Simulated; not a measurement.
# S2CuCr, r2SCAN +U: a self-consistent calculation at fixed positions

Program: an electronic-structure code (development build), plane waves with its own PAW datasets. The cell is a slab in vacuum. It was generated, and needn't be a real material.

## Input

Lengths are in Å, energies in eV and positions fractional. Keys for the starting density, mixing and convergence are left out.

```yaml
crystal:
  lattice:
    - [3.50937, 0.0, 0.0]
    - [0.098405, 7.553596, 0.0]
    - [0.0, 0.0, 18.05828102]
  atoms:
    - { symbol: S, position: [0.355872, 0.136034, 0.47069818] }
    - { symbol: S, position: [0.334323, 0.690548, 0.48695313] }
    - { symbol: Cu, position: [0.350878, 0.380828, 0.52930182], spin: 1.0 }
    - { symbol: Cr, position: [0.846542, 0.935511, 0.48458614], spin: 3.0 }
kpoints:
  mp_grid: { grid: [5, 3, 1], shift: [0.0, 0.0, 0.0] }
magnetization:
  spin_polarized: true
scf:
  occupations: { method: cold, width: 0.0528 }
hamiltonian:
  pseudopotentials: { kind: paw }
  xc: r2scan
  hubbard:
    projectors: all-electron-ortho-atomic
    sites:
      - { species: Cr, l: d, u_eff: 4.66 }
      - { species: Cu, l: d, u_eff: 2.72 }
efield:
  axis: 3
  dipole_correction: true
  amplitude: 0.097
basis:
  ecutwfc: 500
```

## Result

- Free energy: -11823.2565 eV per cell, -2955.8141 eV per atom (its zero depends on the PAW datasets)
- Energy extrapolated to zero smearing: -11823.2560 eV per cell
- Valence electrons: 45
- k-points at the start of the run: 8
- Spin: collinear
- Total spin moment of the cell: about 3.0 μB

Electrons near each atom are the smooth valence density's integral over a sphere (radii in Å: S 1.32, Cu 1.40, Cr 1.40). The spheres may overlap, only waves up to 11 Å⁻¹ are summed, and the values aren't ionic charges. The spin moments are the program's own, from other spheres that don't overlap.

| Atom | Electrons | Spin moment, μB |
|---|---|---|
| S 1 | 5.48 | -0.23 |
| S 2 | 5.16 | -0.50 |
| Cu 3 | 18.34 | -0.10 |
| Cr 4 | 13.06 | 3.40 |

Long-wave Fourier components of the smooth valence density, as the integral over the cell of the density times exp(-iG·r), in electrons:

| h k l | d, Å | Re | Im |
|---|---|---|---|
| 0 0 1 | 18.058 | -43.9 | 0.50 |
| 0 0 2 | 9.029 | 40.6 | -1.10 |
| 0 1 0 | 7.554 | 0.16 | -6.28 |
| 0 1 1 | 6.968 | 2.14 | 2.09 |
| 0 1 -1 | 6.968 | -2.54 | 9.99 |
| 0 0 3 | 6.019 | -35.8 | 1.85 |
| 0 1 2 | 5.794 | -4.21 | 2.21 |
| 0 1 -2 | 5.794 | 4.88 | -12.9 |
| 0 1 3 | 4.707 | 5.92 | -6.24 |
| 0 1 -3 | 4.707 | -7.09 | 14.8 |
| 0 0 4 | 4.515 | 30.0 | -2.72 |
| 0 1 4 | 3.875 | -7.13 | 9.73 |
| 0 1 -4 | 3.875 | 9.10 | -15.8 |
| 0 2 0 | 3.777 | 5.23 | 17.3 |

This state isn't known to be the ground state.
